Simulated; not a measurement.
# Ag4Mo2Se8K2, LDA +U: a self-consistent calculation at fixed positions

Program: an electronic-structure code (development build), plane waves with its own PAW datasets. The cell is a slab in vacuum. It was generated, and needn't be a real material.

## Input

Lengths are in Å, energies in eV and positions fractional. Keys for the starting density, mixing and convergence are left out.

```yaml
crystal:
  lattice:
    - [5.557829, 0.0, 0.0]
    - [2.634011, -9.297868, 0.0]
    - [0.0, 0.0, 23.2332239]
  atoms:
    - { symbol: Ag, position: [0.9554, 0.219694, 0.618978] }
    - { symbol: Ag, position: [0.181349, 0.784303, 0.4591068] }
    - { symbol: Mo, position: [0.448077, 0.226673, 0.62029055] }
    - { symbol: Mo, position: [0.691973, 0.761579, 0.46067346] }
    - { symbol: Se, position: [0.108379, 0.430299, 0.62185968] }
    - { symbol: Se, position: [0.5645, 0.571784, 0.46802403] }
    - { symbol: K, position: [0.497941, 0.651113, 0.63183533] }
    - { symbol: K, position: [0.165207, 0.370754, 0.46676412] }
    - { symbol: Se, position: [0.298005, 0.979995, 0.63414462] }
    - { symbol: Se, position: [0.343835, 0.0001, 0.45957639] }
    - { symbol: Ag, position: [0.621243, 0.978883, 0.36585538] }
    - { symbol: Ag, position: [0.631064, 0.996594, 0.5515901] }
    - { symbol: Se, position: [0.730646, 0.247344, 0.38121855] }
    - { symbol: Se, position: [0.952086, 0.780016, 0.36909562] }
    - { symbol: Se, position: [0.744887, 0.20895, 0.54048694] }
    - { symbol: Se, position: [0.969185, 0.777513, 0.54907768] }
kpoints:
  mp_grid: { grid: [4, 2, 1], shift: [0.5, 0.0, 0.0] }
magnetization:
  spin_polarized: false
scf:
  occupations: { method: fermi_dirac, width: 0.0185 }
  lower_state_search: "off"
hamiltonian:
  pseudopotentials: { kind: paw }
  xc: lda
  hubbard:
    projectors: all-electron-ortho-atomic
    sites: [{ species: Mo, l: d, u_eff: 0.72 }]
efield:
  axis: 3
  dipole_correction: true
  amplitude: 0.206
basis:
  ecutwfc: 420
```

## Result

- Free energy: -85572.7291 eV per cell, -5348.2956 eV per atom (its zero depends on the PAW datasets)
- Energy extrapolated to zero smearing: -85572.7277 eV per cell
- Valence electrons: 250
- k-points at the start of the run: 4
- Spin: not polarised

Electrons near each atom are the smooth valence density's integral over a sphere (radii in Å: Ag 1.40, Mo 1.40, Se 1.40, K 1.40). The spheres may overlap, only waves up to 11 Å⁻¹ are summed, and the values aren't ionic charges.

| Atom | Electrons |
|---|---|
| Ag 1 | 18.49 |
| Ag 2 | 18.43 |
| Mo 3 | 12.60 |
| Mo 4 | 12.85 |
| Se 5 | 15.19 |
| Se 6 | 15.33 |
| K 7 | 7.79 |
| K 8 | 7.80 |
| Se 9 | 14.93 |
| Se 10 | 15.01 |
| Ag 11 | 18.12 |
| Ag 12 | 18.37 |
| Se 13 | 14.71 |
| Se 14 | 15.16 |
| Se 15 | 15.43 |
| Se 16 | 15.14 |

Eigenvalues of the Hubbard occupation matrices (for one spin):

- Mo 3 4d: 0.34 0.41 0.49 0.55 0.83
- Mo 4 4d: 0.49 0.51 0.53 0.54 0.58

Long-wave Fourier components of the smooth valence density, as its integral over the cell times exp(-iG·r), in electrons:

| h k l | d, Å | Re | Im |
|---|---|---|---|
| 0 0 1 | 23.233 | -207 | 12.7 |
| 0 0 2 | 11.617 | 102 | -16.9 |
| 0 1 0 | 9.298 | 48.3 | 5.25 |
| 0 1 1 | 8.632 | -10.5 | -17.0 |
| 0 1 -1 | 8.632 | -66.4 | -2.61 |
| 0 0 3 | 7.744 | 1.77 | 9.55 |
| 0 1 2 | 7.259 | -26.7 | 27.4 |
| 0 1 -2 | 7.259 | 57.7 | 14.2 |
| 0 1 3 | 5.951 | 44.3 | -28.0 |
| 0 1 -3 | 5.951 | -32.0 | -35.6 |
| 0 0 4 | 5.808 | -54.1 | 5.77 |
| 1 0 0 | 5.347 | -7.55 | 20.3 |
| 1 1 0 | 5.302 | -9.00 | 14.3 |
| 1 0 1 | 5.211 | 31.6 | -11.0 |

This state isn't known to be the ground state.
